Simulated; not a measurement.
# La8Fe8As8O8, PBE: a self-consistent calculation at fixed positions

Program: an electronic-structure code (development build), plane waves with its own PAW datasets. The cell is a slab in vacuum. It was generated, and needn't be a real material.

## Input

Lengths are in Å, energies in eV and positions fractional. Keys for the starting density, mixing and convergence are left out.

```yaml
crystal:
  lattice:
    - [4.106693, 0.0, 0.0]
    - [0.273121, -8.78508, 0.0]
    - [0.0, 0.0, 31.10594497]
  atoms:
    - { symbol: La, position: [0.223392, 0.146017, 0.27510903] }
    - { symbol: La, position: [0.284906, 0.16057, 0.407871] }
    - { symbol: La, position: [0.294949, 0.171033, 0.53665816] }
    - { symbol: La, position: [0.269316, 0.185051, 0.66138094] }
    - { symbol: La, position: [0.776403, 0.882026, 0.33927544] }
    - { symbol: La, position: [0.765156, 0.896084, 0.46574519] }
    - { symbol: La, position: [0.768489, 0.886891, 0.59692199] }
    - { symbol: La, position: [0.740429, 0.87835, 0.72431596] }
    - { symbol: Fe, position: [0.758484, 0.482925, 0.27411258] }
    - { symbol: Fe, position: [0.770198, 0.506436, 0.40153581] }
    - { symbol: Fe, position: [0.746878, 0.526964, 0.53251332] }
    - { symbol: Fe, position: [0.752237, 0.527676, 0.65913757] }
    - { symbol: Fe, position: [0.242187, 0.509896, 0.33774329] }
    - { symbol: Fe, position: [0.259142, 0.520526, 0.469198] }
    - { symbol: Fe, position: [0.245002, 0.530174, 0.59504886] }
    - { symbol: Fe, position: [0.241568, 0.54172, 0.72575121] }
    - { symbol: As, position: [0.269487, 0.661197, 0.27415006] }
    - { symbol: As, position: [0.242611, 0.669909, 0.40168847] }
    - { symbol: As, position: [0.248324, 0.669853, 0.53219245] }
    - { symbol: As, position: [0.241199, 0.700804, 0.66186636] }
    - { symbol: As, position: [0.792002, 0.359074, 0.34128661] }
    - { symbol: As, position: [0.723043, 0.369909, 0.47156936] }
    - { symbol: As, position: [0.774619, 0.379355, 0.59589721] }
    - { symbol: As, position: [0.782492, 0.397504, 0.72367239] }
    - { symbol: O, position: [0.748247, 0.001038, 0.27325966] }
    - { symbol: O, position: [0.741404, 0.022269, 0.4031996] }
    - { symbol: O, position: [0.777228, 0.029048, 0.53418442] }
    - { symbol: O, position: [0.722979, 0.034561, 0.66149064] }
    - { symbol: O, position: [0.276192, 0.007489, 0.33683552] }
    - { symbol: O, position: [0.274497, 0.999259, 0.4692428] }
    - { symbol: O, position: [0.255104, 0.026996, 0.5969741] }
    - { symbol: O, position: [0.297606, 0.043838, 0.72674034] }
kpoints:
  mp_grid: { grid: [5, 2, 1], shift: [0.5, 0.5, 0.0] }
magnetization:
  spin_polarized: false
scf:
  occupations: { method: fermi_dirac }
  lower_state_search: "off"
hamiltonian:
  pseudopotentials: { kind: paw }
  xc: pbe
efield:
  axis: 3
  dipole_correction: true
basis:
  ecutwfc: 420
```

## Result

- Free energy: -129261.3533 eV per cell, -4039.4173 eV per atom (its zero depends on the PAW datasets)
- Energy extrapolated to zero smearing: -129260.9614 eV per cell
- Valence electrons: 384
- k-points at the start of the run: 5
- Spin: not polarised

Electrons near each atom are the smooth valence density's integral over a sphere (radii in Å: La 1.40, Fe 1.40, As 1.40, O 0.95). The spheres may overlap, only waves up to 11 Å⁻¹ are summed, and the values aren't ionic charges.

| Atom | Electrons |
|---|---|
| La 1 | 8.24 |
| La 2 | 8.29 |
| La 3 | 8.30 |
| La 4 | 8.26 |
| La 5 | 8.34 |
| La 6 | 8.43 |
| La 7 | 8.30 |
| La 8 | 8.20 |
| Fe 9 | 15.40 |
| Fe 10 | 15.72 |
| Fe 11 | 15.86 |
| Fe 12 | 15.73 |
| Fe 13 | 15.76 |
| Fe 14 | 15.76 |
| Fe 15 | 15.76 |
| Fe 16 | 15.52 |
| As 17 | 13.96 |
| As 18 | 14.19 |
| As 19 | 14.36 |
| As 20 | 14.18 |
| As 21 | 14.39 |
| As 22 | 14.32 |
| As 23 | 14.35 |
| As 24 | 14.16 |
| O 25 | 5.62 |
| O 26 | 5.76 |
| O 27 | 5.70 |
| O 28 | 5.69 |
| O 29 | 5.71 |
| O 30 | 5.74 |
| O 31 | 5.71 |
| O 32 | 5.58 |

Long-wave Fourier components of the smooth valence density, as the integral over the cell of the density times exp(-iG·r), in electrons:

| h k l | d, Å | Re | Im |
|---|---|---|---|
| 0 0 1 | 31.106 | -237 | 0.56 |
| 0 0 2 | 15.553 | -11.0 | -1.86 |
| 0 0 3 | 10.369 | 79.2 | 2.64 |
| 0 1 0 | 8.785 | -92.8 | 11.1 |
| 0 1 1 | 8.454 | 54.1 | -7.80 |
| 0 1 -1 | 8.454 | 60.5 | -4.78 |
| 0 0 4 | 7.777 | 11.6 | -2.26 |
| 0 1 2 | 7.649 | 7.80 | -0.73 |
| 0 1 -2 | 7.649 | -2.30 | -2.25 |
| 0 1 3 | 6.703 | -20.5 | 2.63 |
| 0 1 -3 | 6.703 | -16.1 | 2.94 |
| 0 0 5 | 6.221 | -48.6 | 2.37 |
| 0 1 4 | 5.823 | -10.0 | 3.70 |
| 0 1 -4 | 5.823 | -0.36 | -1.88 |

This state isn't known to be the ground state. Spin polarisation was switched off, and a magnetic state may lie much lower.
